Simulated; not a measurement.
# Pr2O2Br2, PBE: a self-consistent calculation at fixed positions

Program: an electronic-structure code (development build), plane waves with its own PAW datasets. The cell is a known structure type with other elements put in, then strained and with its atoms displaced. It was generated, and needn't be a real material.

## Input

Lengths are in Å, energies in eV and positions fractional. Keys for the starting density, mixing and convergence are left out.

```yaml
crystal:
  lattice:
    - [4.042818, -0.106115, -0.06044]
    - [-0.106115, 3.964691, 0.026739]
    - [-0.114636, 0.050715, 7.513867]
  atoms:
    - { symbol: Pr, position: [0.011079, 0.500129, 0.160309] }
    - { symbol: Pr, position: [0.48837, 0.998573, 0.83567] }
    - { symbol: O, position: [0.991718, 0.992765, 0.994924] }
    - { symbol: O, position: [0.493509, 0.500028, 0.991731] }
    - { symbol: Br, position: [0.991126, 0.502229, 0.637631] }
    - { symbol: Br, position: [0.511561, 0.008246, 0.365029] }
kpoints:
  mp_grid: { grid: [5, 5, 3], shift: [0.5, 0.5, 0.5] }
magnetization:
  spin_polarized: true
  magnetic_field: -4.66
scf:
  occupations: { method: fermi_dirac }
hamiltonian:
  pseudopotentials: { kind: paw }
  xc: pbe
basis:
  ecutwfc: 420
```

## Result

- Free energy: -20582.4144 eV per cell, -3430.4024 eV per atom (its zero depends on the PAW datasets)
- Energy extrapolated to zero smearing: -20582.2511 eV per cell
- Valence electrons: 52
- k-points at the start of the run: 38
- Spin: collinear
- Total spin moment of the cell: about -4.0 μB

Electrons near each atom are the smooth valence density's integral over a sphere (radii in Å: Pr 1.40, O 0.95, Br 1.40). The spheres may overlap, only waves up to 11 Å⁻¹ are summed, and the values aren't ionic charges. The spin moments are the program's own, from other spheres that don't overlap.

| Atom | Electrons | Spin moment, μB |
|---|---|---|
| Pr 1 | 10.47 | -1.91 |
| Pr 2 | 10.50 | -1.85 |
| O 3 | 5.71 | 0.05 |
| O 4 | 5.71 | 0.04 |
| Br 5 | 6.14 | 0.01 |
| Br 6 | 6.13 | 0.01 |

Long-wave Fourier components of the smooth valence density, as its integral over the cell times exp(-iG·r), in electrons:

| h k l | d, Å | Re | Im |
|---|---|---|---|
| 0 0 1 | 7.511 | 15.2 | 0.71 |
| 1 0 0 | 4.037 | 0.01 | -0.52 |
| 0 1 0 | 3.960 | -0.02 | 0.15 |
| 0 0 2 | 3.755 | 2.41 | 0.70 |
| 1 0 -1 | 3.601 | 0.12 | 5.45 |
| 0 1 1 | 3.521 | -0.44 | 6.29 |
| 1 0 1 | 3.513 | 0.27 | -6.87 |
| 0 1 -1 | 3.486 | 0.05 | -5.54 |
| 1 -1 0 | 2.905 | -7.25 | 0.11 |
| 1 0 -2 | 2.791 | 0.19 | 14.5 |
| 1 1 0 | 2.756 | -6.16 | 0.73 |
| 0 1 2 | 2.742 | -0.04 | 13.6 |
| 1 -1 -1 | 2.737 | 5.78 | 0.03 |
| 1 0 2 | 2.710 | 0.13 | -13.1 |

This state isn't known to be the ground state. An open f shell has many self-consistent states, and a run often ends in a higher one.
